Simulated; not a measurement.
# Ni4H4O8, PBE +U: a self-consistent calculation at fixed positions

Program: an electronic-structure code (development build), plane waves with its own PAW datasets. The cell is a known structure type with other elements put in, at an estimated volume. It was generated, and needn't be a real material.

## Input

Lengths are in Å, energies in eV and positions fractional. Keys for the starting density, mixing and convergence are left out.

```yaml
crystal:
  lattice:
    - [9.71243924, 0.0, 0.0]
    - [0.0, 2.95172573, 0.0]
    - [0.0, 0.0, 4.48715589]
  atoms:
    - { symbol: Ni, position: [0.1459, 0.25, 0.9514], spin: 2.0 }
    - { symbol: Ni, position: [0.3541, 0.75, 0.4514], spin: 2.0 }
    - { symbol: Ni, position: [0.6459, 0.25, 0.5486], spin: 2.0 }
    - { symbol: Ni, position: [0.8541, 0.75, 0.0486], spin: 2.0 }
    - { symbol: H, position: [0.899, 0.25, 0.601] }
    - { symbol: H, position: [0.601, 0.75, 0.101] }
    - { symbol: H, position: [0.399, 0.25, 0.899] }
    - { symbol: H, position: [0.101, 0.75, 0.399] }
    - { symbol: O, position: [0.801, 0.25, 0.285] }
    - { symbol: O, position: [0.699, 0.75, 0.785] }
    - { symbol: O, position: [0.301, 0.25, 0.215] }
    - { symbol: O, position: [0.199, 0.75, 0.715] }
    - { symbol: O, position: [0.9483, 0.25, 0.804] }
    - { symbol: O, position: [0.5517, 0.75, 0.304] }
    - { symbol: O, position: [0.4483, 0.25, 0.696] }
    - { symbol: O, position: [0.0517, 0.75, 0.196] }
kpoints:
  mp_grid: { grid: [2, 6, 4], shift: [0.5, 0.0, 0.0] }
magnetization:
  spin_polarized: true
scf:
  occupations: { method: fermi_dirac, width: 0.0145 }
  lower_state_search: "off"
hamiltonian:
  pseudopotentials: { kind: paw }
  xc: pbe
  hubbard:
    projectors: all-electron-ortho-atomic
    sites: [{ species: Ni, l: d, u_eff: 3.98 }]
basis:
  ecutwfc: 420
```

## Result

- Free energy: -27948.4399 eV per cell, -1746.7775 eV per atom (its zero depends on the PAW datasets)
- Energy extrapolated to zero smearing: -27948.4386 eV per cell
- Valence electrons: 124
- k-points at the start of the run: 12
- Spin: collinear
- Total spin moment of the cell: about 4.0 μB

Electrons near each atom are the smooth valence density's integral over a sphere (radii in Å: Ni 1.38, H 0.66, O 0.95). The spheres may overlap, only waves up to 11 Å⁻¹ are summed, and the values aren't ionic charges. The spin moments are the program's own, from other spheres that don't overlap.

| Atom | Electrons | Spin moment, μB |
|---|---|---|
| Ni 1 | 18.25 | 1.12 |
| Ni 2 | 18.25 | 1.12 |
| Ni 3 | 18.25 | 1.12 |
| Ni 4 | 18.25 | 1.12 |
| H 5 | 0.92 | 0.00 |
| H 6 | 0.92 | 0.00 |
| H 7 | 0.92 | 0.00 |
| H 8 | 0.92 | 0.00 |
| O 9 | 5.66 | -0.13 |
| O 10 | 5.66 | -0.13 |
| O 11 | 5.66 | -0.13 |
| O 12 | 5.66 | -0.13 |
| O 13 | 5.79 | -0.01 |
| O 14 | 5.79 | -0.01 |
| O 15 | 5.79 | -0.01 |
| O 16 | 5.79 | -0.01 |

Long-wave Fourier components of the smooth valence density, as its integral over the cell times exp(-iG·r), in electrons:

| h k l | d, Å | Re | Im |
|---|---|---|---|
| 2 0 0 | 4.856 | -15.6 | 0.00 |
| 1 0 1 | 4.073 | 38.2 | 0.00 |
| 1 0 -1 | 4.073 | 38.2 | 0.00 |
| 2 0 1 | 3.296 | 15.1 | 0.00 |
| 2 0 -1 | 3.296 | -15.1 | 0.00 |
| 3 0 1 | 2.626 | -37.8 | 0.00 |
| 3 0 -1 | 2.626 | -37.8 | 0.00 |
| 2 1 0 | 2.522 | -27.0 | 0.00 |
| 2 -1 0 | 2.522 | 27.0 | 0.00 |
| 0 1 1 | 2.466 | 15.0 | 0.00 |
| 0 1 -1 | 2.466 | -15.0 | 0.00 |
| 4 0 0 | 2.428 | -34.5 | 0.00 |
| 1 1 1 | 2.390 | -38.2 | 0.00 |
| 1 1 -1 | 2.390 | -38.2 | 0.00 |

This state isn't known to be the ground state.
